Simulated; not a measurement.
# YbF2Ni2, r2SCAN: a self-consistent calculation at fixed positions

Program: an electronic-structure code (development build), plane waves with its own PAW datasets. The cell is a known structure type with other elements put in, then strained and with its atoms displaced. It was generated, and needn't be a real material.

## Input

Lengths are in Å, energies in eV and positions fractional. Keys for the starting density, mixing and convergence are left out.

```yaml
crystal:
  lattice:
    - [-0.000891, 3.603599, 0.00618]
    - [3.560205, -0.000891, -0.013199]
    - [1.795712, 1.793837, -4.392524]
  atoms:
    - { symbol: Yb, position: [0.004646, 0.00037, 0.995922] }
    - { symbol: F, position: [0.365779, 0.385374, 0.243567] }
    - { symbol: F, position: [0.624249, 0.616086, 0.745576] }
    - { symbol: Ni, position: [0.766234, 0.260358, 0.489405] }
    - { symbol: Ni, position: [0.24579, 0.752117, 0.494584] }
kpoints:
  mp_grid: { grid: [5, 6, 4], shift: [0.0, 0.0, 0.0] }
magnetization:
  spin_polarized: false
scf:
  occupations: { method: cold, width: 0.0452 }
  lower_state_search: standard
hamiltonian:
  pseudopotentials: { kind: paw }
  xc: r2scan
basis:
  ecutwfc: 500
```

## Result

- Free energy: -27113.3342 eV per cell, -5422.6668 eV per atom (its zero depends on the PAW datasets)
- Energy extrapolated to zero smearing: -27113.3380 eV per cell
- Valence electrons: 74
- k-points at the start of the run: 62
- Spin: not polarised

Electrons near each atom are the smooth valence density's integral over a sphere (radii in Å: Yb 1.40, F 0.96, Ni 1.38). The spheres may overlap, only waves up to 11 Å⁻¹ are summed, and the values aren't ionic charges.

| Atom | Electrons |
|---|---|
| Yb 1 | 22.12 |
| F 2 | 6.79 |
| F 3 | 6.78 |
| Ni 4 | 17.93 |
| Ni 5 | 17.91 |

Long-wave Fourier components of the smooth valence density, as its integral over the cell times exp(-iG·r), in electrons:

| h k l | d, Å | Re | Im |
|---|---|---|---|
| 0 0 1 | 4.389 | -11.7 | -1.07 |
| 1 0 0 | 3.338 | 11.6 | -0.82 |
| 1 0 1 | 3.330 | 7.86 | -0.62 |
| 0 1 1 | 3.308 | 10.1 | 0.18 |
| 0 1 0 | 3.291 | 8.20 | 0.04 |
| 1 -1 0 | 2.533 | -0.42 | -0.08 |
| 1 1 1 | 2.532 | -0.33 | 1.17 |
| 1 0 -1 | 2.275 | 17.9 | -0.61 |
| 0 1 2 | 2.269 | 20.1 | 1.07 |
| 1 0 2 | 2.268 | 20.1 | 0.92 |
| 0 1 -1 | 2.252 | 20.1 | -0.69 |
| 1 -1 -1 | 2.201 | 35.3 | -1.81 |
| 1 1 2 | 2.196 | 35.7 | 0.80 |
| 0 0 2 | 2.195 | 26.7 | 2.34 |

This state isn't known to be the ground state.
